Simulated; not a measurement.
# Cl, PBE: a self-consistent calculation at fixed positions

Program: an electronic-structure code (development build), plane waves with its own PAW datasets. The system is an isolated atom, molecule or cluster in a periodic box.

## Input

Lengths are in Å, energies in eV and positions fractional. Keys for the starting density, mixing and convergence are left out.

```yaml
crystal:
  lattice:
    - [11.805302, 0.0, 0.0]
    - [0.0, 9.851148, 0.0]
    - [0.0, 0.0, 9.734564]
  atoms:
    - { symbol: Cl, position: [0.333346, 0.678241, 0.78928] }
kpoints:
  mp_grid: { grid: [1, 1, 1], shift: [0.0, 0.0, 0.0] }
magnetization:
  spin_polarized: false
scf:
  occupations: { method: methfessel_paxton, width: 0.0783 }
  lower_state_search: "off"
hamiltonian:
  pseudopotentials: { kind: paw }
  xc: pbe
basis:
  ecutwfc: 420
```

## Result

- Free energy: -1077.7243 eV per cell, -1077.7243 eV per atom (its zero depends on the PAW datasets)
- Energy extrapolated to zero smearing: -1077.7158 eV per cell
- Valence electrons: 7
- k-points at the start of the run: 1
- Spin: not polarised

Electrons near each atom are the smooth valence density's integral over a sphere (radii in Å: Cl 1.28). The spheres may overlap, only waves up to 11 Å⁻¹ are summed, and the values aren't ionic charges.

| Atom | Electrons |
|---|---|
| Cl 1 | 5.82 |

Long-wave Fourier components of the smooth valence density, as its integral over the cell times exp(-iG·r), in electrons:

| h k l | d, Å | Re | Im |
|---|---|---|---|
| 1 0 0 | 11.805 | -3.33 | -5.77 |
| 0 1 0 | 9.851 | -2.84 | 5.88 |
| 0 0 1 | 9.735 | 1.59 | 6.32 |
| 1 1 0 | 7.564 | 6.20 | -0.45 |
| 1 -1 0 | 7.564 | -3.49 | 5.14 |
| 1 0 1 | 7.511 | 4.45 | -4.32 |
| 1 0 -1 | 7.511 | -5.97 | 1.70 |
| 0 1 1 | 6.924 | -5.95 | -1.23 |
| 0 1 -1 | 6.924 | 4.66 | 3.91 |
| 1 1 1 | 5.973 | 1.82 | 5.50 |
| 1 1 -1 | 5.973 | 1.00 | -5.70 |
| 1 -1 1 | 5.973 | -5.44 | -1.98 |
| 1 -1 -1 | 5.973 | 3.85 | 4.33 |
| 2 0 0 | 5.903 | -2.88 | 5.00 |

This state isn't known to be the ground state.
